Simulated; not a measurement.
# Ag4Lu3Si2O7, r2SCAN: a self-consistent calculation at fixed positions

Program: an electronic-structure code (development build), plane waves with its own PAW datasets. The cell is a stack of two films. It was generated, and needn't be a real material.

## Input

Lengths are in Å, energies in eV and positions fractional. Keys for the starting density, mixing and convergence are left out.

```yaml
crystal:
  lattice:
    - [5.354265, -0.03774, 0.146768]
    - [-2.027933, 6.572, -0.092725]
    - [0.208144, -0.045654, 8.015829]
  atoms:
    - { symbol: Ag, position: [0.877763, 0.616511, 0.192606] }
    - { symbol: Ag, position: [0.461271, 0.816565, 0.176302] }
    - { symbol: Ag, position: [0.245233, 0.42461, 0.16506] }
    - { symbol: Ag, position: [0.667255, 0.224213, 0.174597] }
    - { symbol: Lu, position: [0.082642, 0.024645, 0.174267] }
    - { symbol: Lu, position: [0.370107, 0.034106, 0.737636] }
    - { symbol: Lu, position: [0.783811, 0.675196, 0.756106] }
    - { symbol: Si, position: [0.206775, 0.511382, 0.544385] }
    - { symbol: Si, position: [0.761984, 0.047469, 0.431924] }
    - { symbol: O, position: [0.985301, 0.276089, 0.476935] }
    - { symbol: O, position: [0.502172, 0.75507, 0.896209] }
    - { symbol: O, position: [0.655726, 0.945089, 0.586332] }
    - { symbol: O, position: [0.427518, 0.396137, 0.630436] }
    - { symbol: O, position: [0.019204, 0.977921, 0.854581] }
    - { symbol: O, position: [0.728096, 0.291081, 0.867045] }
    - { symbol: O, position: [0.119524, 0.698074, 0.631393] }
kpoints:
  mp_grid: { grid: [4, 3, 3], shift: [0.0, 0.0, 0.0] }
magnetization:
  spin_polarized: false
scf:
  occupations: { method: fermi_dirac }
  lower_state_search: "off"
hamiltonian:
  pseudopotentials: { kind: paw }
  xc: r2scan
basis:
  ecutwfc: 500
```

## Result

- Free energy: -79907.8604 eV per cell, -4994.2413 eV per atom (its zero depends on the PAW datasets)
- Energy extrapolated to zero smearing: -79907.7852 eV per cell
- Valence electrons: 201
- k-points at the start of the run: 19
- Spin: not polarised

Electrons near each atom are the smooth valence density's integral over a sphere (radii in Å: Ag 1.40, Lu 1.40, Si 1.40, O 0.95). The spheres may overlap, only waves up to 11 Å⁻¹ are summed, and the values aren't ionic charges.

| Atom | Electrons |
|---|---|
| Ag 1 | 18.11 |
| Ag 2 | 18.13 |
| Ag 3 | 18.10 |
| Ag 4 | 18.15 |
| Lu 5 | 22.92 |
| Lu 6 | 23.02 |
| Lu 7 | 23.15 |
| Si 8 | 4.85 |
| Si 9 | 5.93 |
| O 10 | 5.82 |
| O 11 | 5.62 |
| O 12 | 6.02 |
| O 13 | 5.65 |
| O 14 | 5.71 |
| O 15 | 5.43 |
| O 16 | 5.91 |

Long-wave Fourier components of the smooth valence density, as its integral over the cell times exp(-iG·r), in electrons:

| h k l | d, Å | Re | Im |
|---|---|---|---|
| 0 0 1 | 8.007 | 28.8 | -15.1 |
| 0 1 0 | 6.557 | 18.1 | 12.8 |
| 1 0 0 | 5.101 | -1.87 | 4.09 |
| 0 1 -1 | 5.101 | 21.5 | -4.81 |
| 0 1 1 | 5.046 | -14.4 | 11.2 |
| 1 -1 0 | 4.784 | 2.81 | -19.8 |
| 1 0 1 | 4.398 | -9.49 | -17.7 |
| 1 0 -1 | 4.212 | 7.80 | 18.6 |
| 1 -1 1 | 4.205 | 32.3 | -0.82 |
| 1 -1 -1 | 4.015 | -22.0 | -11.2 |
| 0 0 2 | 4.003 | -78.2 | -61.6 |
| 1 1 0 | 3.542 | -21.1 | -15.7 |
| 0 1 -2 | 3.434 | -10.3 | -16.3 |
| 0 1 2 | 3.400 | -11.3 | -17.4 |

This state isn't known to be the ground state.
